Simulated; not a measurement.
# SH, a composed functional: a self-consistent calculation at fixed positions

Program: an electronic-structure code (development build), plane waves with its own PAW datasets. The system is an isolated atom, molecule or cluster in a periodic box.

## Input

Lengths are in Å, energies in eV and positions fractional. Keys for the starting density, mixing and convergence are left out.

```yaml
crystal:
  lattice:
    - [10.948038, 0.0, 0.0]
    - [0.0, 9.732854, 0.0]
    - [0.0, 0.0, 10.324976]
  atoms:
    - { symbol: S, position: [0.554544676, 0.520341341, 0.52545162], spin: 1.0 }
    - { symbol: H, position: [0.445455324, 0.479658659, 0.47454838] }
kpoints:
  mp_grid: { grid: [1, 1, 1], shift: [0, 0, 0] }
magnetization:
  spin_polarized: true
scf:
  occupations: { method: cold, width: 0.0109 }
hamiltonian:
  pseudopotentials: { kind: paw }
  xc:
    exchange: pbe
    correlation: pbe
    exx: { coeff: 0.463, omega: 0.227 }
basis:
  ecutwfc: 420
```

## Result

- Free energy: -917.5992 eV per cell, -458.7996 eV per atom (its zero depends on the PAW datasets)
- Valence electrons: 7
- k-points at the start of the run: 1
- Spin: collinear
- Total spin moment of the cell: about 1.0 μB

Electrons near each atom are the smooth valence density's integral over a sphere (radii in Å: S 1.32, H 0.66). The spheres may overlap, only waves up to 11 Å⁻¹ are summed, and the values aren't ionic charges. The spin moments are the program's own, from other spheres that don't overlap.

| Atom | Electrons | Spin moment, μB |
|---|---|---|
| S 1 | 5.16 | 0.14 |
| H 2 | 0.74 | -0.01 |

Long-wave Fourier components of the smooth valence density, as its integral over the cell times exp(-iG·r), in electrons:

| h k l | d, Å | Re | Im |
|---|---|---|---|
| 1 0 0 | 10.948 | -6.20 | 1.64 |
| 0 0 1 | 10.325 | -6.45 | 0.77 |
| 0 1 0 | 9.733 | -6.39 | 0.61 |
| 1 0 1 | 7.511 | 5.42 | -2.18 |
| 1 0 -1 | 7.511 | 6.01 | -0.81 |
| 1 1 0 | 7.274 | 5.46 | -2.03 |
| 1 -1 0 | 7.274 | 5.86 | -0.93 |
| 0 1 1 | 7.082 | 5.71 | -1.23 |
| 0 1 -1 | 7.082 | 6.08 | 0.14 |
| 1 1 1 | 5.947 | -4.61 | 2.41 |
| 1 1 -1 | 5.947 | -5.48 | 1.27 |
| 1 -1 1 | 5.947 | -5.32 | 1.51 |
| 1 -1 -1 | 5.947 | -5.50 | 0.22 |
| 2 0 0 | 5.474 | 4.26 | -2.48 |

This state isn't known to be the ground state.
